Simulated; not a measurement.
# PdGe, a composed functional: a self-consistent calculation at fixed positions

Program: an electronic-structure code (development build), plane waves with its own PAW datasets. The cell is a crystal's, with a point defect. It was generated, and needn't be a real material.

## Input

Lengths are in Å, energies in eV and positions fractional. Keys for the starting density, mixing and convergence are left out.

```yaml
crystal:
  lattice:
    - [3.230742, -0.022491, -0.024996]
    - [-0.022491, 3.227437, 0.075257]
    - [-0.024996, 0.075257, 3.11187]
  atoms:
    - { symbol: Pd, position: [0.994858, 0.016556, 0.01232] }
    - { symbol: Ge, position: [0.503906, 0.509021, 0.477128] }
kpoints:
  mp_grid: { grid: [6, 6, 6], shift: [0.5, 0.5, 0.0] }
magnetization:
  spin_polarized: false
scf:
  occupations: { method: gaussian, width: 0.132 }
  lower_state_search: "off"
hamiltonian:
  pseudopotentials: { kind: paw }
  xc:
    exchange: { pbe: { weight: 1.0, kappa: 1.287, mu: 0.1193 } }
    correlation: pbesol
basis:
  ecutwfc: 420
```

## Result

- Free energy: -11158.4444 eV per cell, -5579.2222 eV per atom (its zero depends on the PAW datasets)
- Energy extrapolated to zero smearing: -11158.4415 eV per cell
- Valence electrons: 32
- k-points at the start of the run: 108
- Spin: not polarised

Electrons near each atom are the smooth valence density's integral over a sphere (radii in Å: Pd 1.40, Ge 1.40). The spheres may overlap, only waves up to 11 Å⁻¹ are summed, and the values aren't ionic charges.

| Atom | Electrons |
|---|---|
| Pd 1 | 17.30 |
| Ge 2 | 12.87 |

Long-wave Fourier components of the smooth valence density, as its integral over the cell times exp(-iG·r), in electrons:

| h k l | d, Å | Re | Im |
|---|---|---|---|
| 1 0 0 | 3.230 | 2.29 | 0.65 |
| 0 1 0 | 3.224 | 2.24 | -0.71 |
| 0 0 1 | 3.109 | 2.21 | -2.34 |
| 1 -1 0 | 2.297 | 16.9 | 1.48 |
| 0 1 1 | 2.293 | 16.8 | -0.92 |
| 1 1 0 | 2.267 | 16.7 | -1.28 |
| 1 0 -1 | 2.257 | 16.5 | -0.37 |
| 1 0 1 | 2.223 | 16.4 | 0.55 |
| 0 1 -1 | 2.187 | 16.0 | -1.76 |
| 1 -1 -1 | 1.888 | -0.33 | 2.20 |
| 1 1 1 | 1.852 | -0.38 | -1.39 |
| 1 1 -1 | 1.812 | -0.25 | 1.53 |
| 1 -1 1 | 1.810 | -0.34 | -0.80 |
| 2 0 0 | 1.615 | 11.1 | 0.03 |

This state isn't known to be the ground state.
